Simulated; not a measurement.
# Se4CrNb2, a composed functional: a self-consistent calculation at fixed positions

Program: an electronic-structure code (development build), plane waves with its own PAW datasets. The cell is a crystal's, with a point defect. It was generated, and needn't be a real material.

## Input

Lengths are in Å, energies in eV and positions fractional. Keys for the starting density, mixing and convergence are left out.

```yaml
crystal:
  lattice:
    - [-0.006996, 3.511824, -0.006381]
    - [4.029735, -1.773971, 5.557588]
    - [3.057421, 0.003961, -5.53766]
  atoms:
    - { symbol: Se, position: [0.629866, 0.259069, 0.968872] }
    - { symbol: Se, position: [0.376288, 0.732404, 0.024189] }
    - { symbol: Se, position: [0.996827, 0.011829, 0.007829] }
    - { symbol: Cr, position: [0.914019, 0.79206, 0.552709] }
    - { symbol: Se, position: [0.121773, 0.209427, 0.464152] }
    - { symbol: Nb, position: [0.231852, 0.528167, 0.313302] }
    - { symbol: Nb, position: [0.732485, 0.491239, 0.677785] }
kpoints:
  mp_grid: { grid: [4, 2, 2], shift: [0, 0, 0] }
magnetization:
  spin_polarized: false
scf:
  occupations: { method: fermi_dirac }
hamiltonian:
  pseudopotentials: { kind: paw }
  xc: { exchange: pbe, correlation: pbe, exx: { coeff: 0.166 } }
basis:
  ecutwfc: 420
```

## Result

The hybrid ran on the mesh above. Its free energy and density were then corrected to a 5×3×3 mesh, by adding the change that a PBE run showed between the two meshes.

- Free energy: -34361.8859 eV per cell, -4908.8408 eV per atom (its zero depends on the PAW datasets)
- Valence electrons: 104
- k-points at the start of the run: 12
- Spin: not polarised

Electrons near each atom are the smooth valence density's integral over a sphere (radii in Å: Se 1.40, Cr 1.40, Nb 1.40). The spheres may overlap, only waves up to 11 Å⁻¹ are summed, and the values aren't ionic charges.

| Atom | Electrons |
|---|---|
| Se 1 | 15.13 |
| Se 2 | 15.14 |
| Se 3 | 15.13 |
| Cr 4 | 13.42 |
| Se 5 | 15.27 |
| Nb 6 | 11.40 |
| Nb 7 | 11.41 |

Long-wave Fourier components of the smooth valence density, as its integral over the cell times exp(-iG·r), in electrons:

| h k l | d, Å | Re | Im |
|---|---|---|---|
| 0 1 0 | 6.209 | -2.96 | -1.53 |
| 0 0 1 | 5.726 | 7.55 | 0.49 |
| 0 1 -1 | 5.545 | 13.7 | 0.83 |
| 0 1 1 | 3.528 | 11.0 | 0.40 |
| 0 2 -1 | 3.402 | 7.89 | 0.23 |
| 1 -1 0 | 3.384 | 11.7 | 0.55 |
| 1 0 0 | 3.375 | 12.3 | -2.29 |
| 0 1 -2 | 3.160 | 6.14 | -2.93 |
| 0 2 0 | 3.105 | -15.6 | -5.36 |
| 1 -1 1 | 3.072 | 0.34 | 4.18 |
| 1 0 -1 | 3.068 | -1.11 | 4.25 |
| 0 0 2 | 2.863 | 38.4 | -1.57 |
| 1 -1 -1 | 2.777 | -33.9 | 1.49 |
| 0 2 -2 | 2.772 | -36.6 | -1.02 |

This state isn't known to be the ground state.
